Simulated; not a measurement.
# F2C2Na2, PBE: a self-consistent calculation at fixed positions

Program: an electronic-structure code (development build), plane waves with its own PAW datasets. The cell is a known structure type with other elements put in, at an estimated volume. It was generated, and needn't be a real material.

## Input

Lengths are in Å, energies in eV and positions fractional. Keys for the starting density, mixing and convergence are left out.

```yaml
crystal:
  lattice:
    - [3.285171, 0.0, 0.0]
    - [0.0, 3.285171, 0.0]
    - [0.0, 0.0, 5.975063]
  atoms:
    - { symbol: F, position: [0.75, 0.25, 0.0] }
    - { symbol: F, position: [0.25, 0.75, 0.0] }
    - { symbol: C, position: [0.25, 0.25, 0.6449] }
    - { symbol: C, position: [0.75, 0.75, 0.3551] }
    - { symbol: Na, position: [0.25, 0.25, 0.22864] }
    - { symbol: Na, position: [0.75, 0.75, 0.77136] }
kpoints:
  mp_grid: { grid: [6, 6, 3], shift: [0.5, 0.5, 0.0] }
magnetization:
  spin_polarized: false
scf:
  occupations: { method: fermi_dirac }
  lower_state_search: "off"
hamiltonian:
  pseudopotentials: { kind: paw }
  xc: pbe
basis:
  ecutwfc: 420
```

## Result

- Free energy: -5079.4889 eV per cell, -846.5815 eV per atom (its zero depends on the PAW datasets)
- Energy extrapolated to zero smearing: -5079.4287 eV per cell
- Valence electrons: 40
- k-points at the start of the run: 12
- Spin: not polarised

Electrons near each atom are the smooth valence density's integral over a sphere (radii in Å: F 0.96, C 1.06, Na 1.40). The spheres may overlap, only waves up to 11 Å⁻¹ are summed, and the values aren't ionic charges.

| Atom | Electrons |
|---|---|
| F 1 | 6.65 |
| F 2 | 6.65 |
| C 3 | 2.99 |
| C 4 | 2.99 |
| Na 5 | 8.89 |
| Na 6 | 8.89 |

Long-wave Fourier components of the smooth valence density, as its integral over the cell times exp(-iG·r), in electrons:

| h k l | d, Å | Re | Im |
|---|---|---|---|
| 0 0 1 | 5.975 | 11.4 | 0.00 |
| 0 0 2 | 2.987 | -2.82 | 0.00 |
| 0 1 1 | 2.879 | -9.85 | 0.00 |
| 0 1 -1 | 2.879 | 9.85 | 0.00 |
| 1 0 1 | 2.879 | -9.85 | 0.00 |
| 1 0 -1 | 2.879 | 9.85 | 0.00 |
| 1 1 0 | 2.323 | -5.35 | 0.00 |
| 1 -1 0 | 2.323 | 5.35 | 0.00 |
| 0 1 2 | 2.210 | -5.57 | 0.00 |
| 0 1 -2 | 2.210 | 5.57 | 0.00 |
| 1 0 2 | 2.210 | -5.57 | 0.00 |
| 1 0 -2 | 2.210 | 5.57 | 0.00 |
| 1 1 1 | 2.165 | 8.59 | 0.00 |
| 1 1 -1 | 2.165 | 8.59 | 0.00 |

This state isn't known to be the ground state.
